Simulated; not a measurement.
# Mo4S8Na4, a composed functional: a self-consistent calculation at fixed positions

Program: an electronic-structure code (development build), plane waves with its own PAW datasets. The cell is a known structure type with other elements put in, then strained and with its atoms displaced. It was generated, and needn't be a real material.

## Input

Lengths are in Å, energies in eV and positions fractional. Keys for the starting density, mixing and convergence are left out.

```yaml
crystal:
  lattice:
    - [6.639839, 0.019498, 0.040711]
    - [0.023355, 8.139975, -0.017142]
    - [-1.639854, -0.018207, 6.32653]
  atoms:
    - { symbol: Mo, position: [0.219332, 0.630269, 0.016935] }
    - { symbol: Mo, position: [0.778957, 0.137295, 0.480145] }
    - { symbol: Mo, position: [0.773686, 0.370696, 0.981348] }
    - { symbol: Mo, position: [0.221201, 0.870468, 0.493802] }
    - { symbol: S, position: [0.416727, 0.83727, 0.244179] }
    - { symbol: S, position: [0.58415, 0.32634, 0.259763] }
    - { symbol: S, position: [0.590995, 0.170081, 0.755073] }
    - { symbol: S, position: [0.426838, 0.667665, 0.751748] }
    - { symbol: Na, position: [0.283243, 0.358168, 0.487815] }
    - { symbol: Na, position: [0.737386, 0.867451, 0.022719] }
    - { symbol: Na, position: [0.734357, 0.628118, 0.511382] }
    - { symbol: Na, position: [0.28098, 0.129725, 0.992588] }
    - { symbol: S, position: [0.976437, 0.572617, 0.22211] }
    - { symbol: S, position: [0.025806, 0.080451, 0.291161] }
    - { symbol: S, position: [0.013332, 0.429344, 0.774266] }
    - { symbol: S, position: [0.978148, 0.916811, 0.71185] }
kpoints:
  mp_grid: { grid: [3, 3, 3], shift: [0.5, 0.0, 0.5] }
magnetization:
  spin_polarized: false
scf:
  occupations: { method: fermi_dirac, width: 0.0414 }
  lower_state_search: "off"
hamiltonian:
  pseudopotentials: { kind: paw }
  xc: { exchange: { rpw86: 0.59, rpbe: 0.41 }, correlation: lyp }
basis:
  ecutwfc: 420
```

## Result

- Free energy: -33208.7575 eV per cell, -2075.5473 eV per atom (its zero depends on the PAW datasets)
- Energy extrapolated to zero smearing: -33208.7021 eV per cell
- Valence electrons: 140
- k-points at the start of the run: 14
- Spin: not polarised

Electrons near each atom are the smooth valence density's integral over a sphere (radii in Å: Mo 1.40, S 1.32, Na 1.40). The spheres may overlap, only waves up to 11 Å⁻¹ are summed, and the values aren't ionic charges.

| Atom | Electrons |
|---|---|
| Mo 1 | 12.48 |
| Mo 2 | 12.61 |
| Mo 3 | 12.54 |
| Mo 4 | 12.55 |
| S 5 | 5.49 |
| S 6 | 5.51 |
| S 7 | 5.49 |
| S 8 | 5.38 |
| Na 9 | 8.27 |
| Na 10 | 8.26 |
| Na 11 | 8.29 |
| Na 12 | 8.25 |
| S 13 | 5.45 |
| S 14 | 5.54 |
| S 15 | 5.45 |
| S 16 | 5.41 |

Long-wave Fourier components of the smooth valence density, as its integral over the cell times exp(-iG·r), in electrons:

| h k l | d, Å | Re | Im |
|---|---|---|---|
| 0 1 0 | 8.140 | -0.19 | -0.79 |
| 1 0 0 | 6.438 | 6.16 | 1.09 |
| 0 0 1 | 6.336 | -0.86 | -2.54 |
| 1 0 -1 | 5.197 | 1.10 | 0.24 |
| 1 1 0 | 5.061 | 15.7 | 0.15 |
| 1 -1 0 | 5.038 | -16.0 | -3.19 |
| 0 1 -1 | 5.010 | -12.5 | 3.41 |
| 0 1 1 | 4.990 | -11.0 | -0.95 |
| 1 1 -1 | 4.395 | -8.76 | 1.37 |
| 1 -1 -1 | 4.366 | -8.64 | 0.12 |
| 0 2 0 | 4.070 | -5.45 | -0.03 |
| 1 0 1 | 4.047 | -2.31 | -0.20 |
| 1 1 1 | 3.624 | -11.1 | 0.64 |
| 1 -1 1 | 3.624 | -11.4 | 1.17 |

This state isn't known to be the ground state.
